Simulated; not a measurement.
# H2PtCd2, r2SCAN: a self-consistent calculation at fixed positions

Program: an electronic-structure code (development build), plane waves with its own PAW datasets. The cell is a known structure type with other elements put in, at an estimated volume. It was generated, and needn't be a real material.

## Input

Lengths are in Å, energies in eV and positions fractional. Keys for the starting density, mixing and convergence are left out.

```yaml
crystal:
  lattice:
    - [4.739356, 0.0, 0.0]
    - [-2.369678, 4.104405, 0.0]
    - [0.0, 0.0, 4.611974]
  atoms:
    - { symbol: H, position: [0.0, 0.0, 0.3794] }
    - { symbol: H, position: [0.0, 0.0, 0.6206] }
    - { symbol: Pt, position: [0.0, 0.0, 0.0] }
    - { symbol: Cd, position: [0.3333, 0.6667, 0.2758] }
    - { symbol: Cd, position: [0.6667, 0.3333, 0.7242] }
kpoints:
  mp_grid: { grid: [5, 5, 4], shift: [0.0, 0.0, 0.5] }
magnetization:
  spin_polarized: false
scf:
  occupations: { method: gaussian, width: 0.0147 }
  lower_state_search: "off"
hamiltonian:
  pseudopotentials: { kind: paw }
  xc: r2scan
basis:
  ecutwfc: 500
```

## Result

- Free energy: -29103.7029 eV per cell, -5820.7406 eV per atom (its zero depends on the PAW datasets)
- Energy extrapolated to zero smearing: -29103.7024 eV per cell
- Valence electrons: 60
- k-points at the start of the run: 30
- Spin: not polarised

Electrons near each atom are the smooth valence density's integral over a sphere (radii in Å: H 0.66, Pt 1.40, Cd 1.40). The spheres may overlap, only waves up to 11 Å⁻¹ are summed, and the values aren't ionic charges.

| Atom | Electrons |
|---|---|
| H 1 | 0.68 |
| H 2 | 0.68 |
| Pt 3 | 16.97 |
| Cd 4 | 18.53 |
| Cd 5 | 18.53 |

Long-wave Fourier components of the smooth valence density, as its integral over the cell times exp(-iG·r), in electrons:

| h k l | d, Å | Re | Im |
|---|---|---|---|
| 0 0 1 | 4.612 | 7.95 | 0.00 |
| 0 1 0 | 4.104 | -0.57 | 0.00 |
| 1 0 0 | 4.104 | -0.57 | 0.00 |
| 1 -1 0 | 4.104 | -0.58 | 0.00 |
| 0 1 1 | 3.066 | 35.6 | 0.00 |
| 0 1 -1 | 3.066 | -11.0 | 0.00 |
| 1 0 1 | 3.066 | -11.0 | 0.00 |
| 1 0 -1 | 3.066 | 35.6 | 0.00 |
| 1 -1 1 | 3.066 | 35.6 | 0.00 |
| 1 -1 -1 | 3.066 | -11.0 | 0.00 |
| 1 1 0 | 2.370 | 31.6 | 0.00 |
| 1 -2 0 | 2.370 | 31.6 | 0.00 |
| 2 -1 0 | 2.370 | 31.6 | 0.00 |
| 0 0 2 | 2.306 | -12.7 | 0.00 |

This state isn't known to be the ground state.
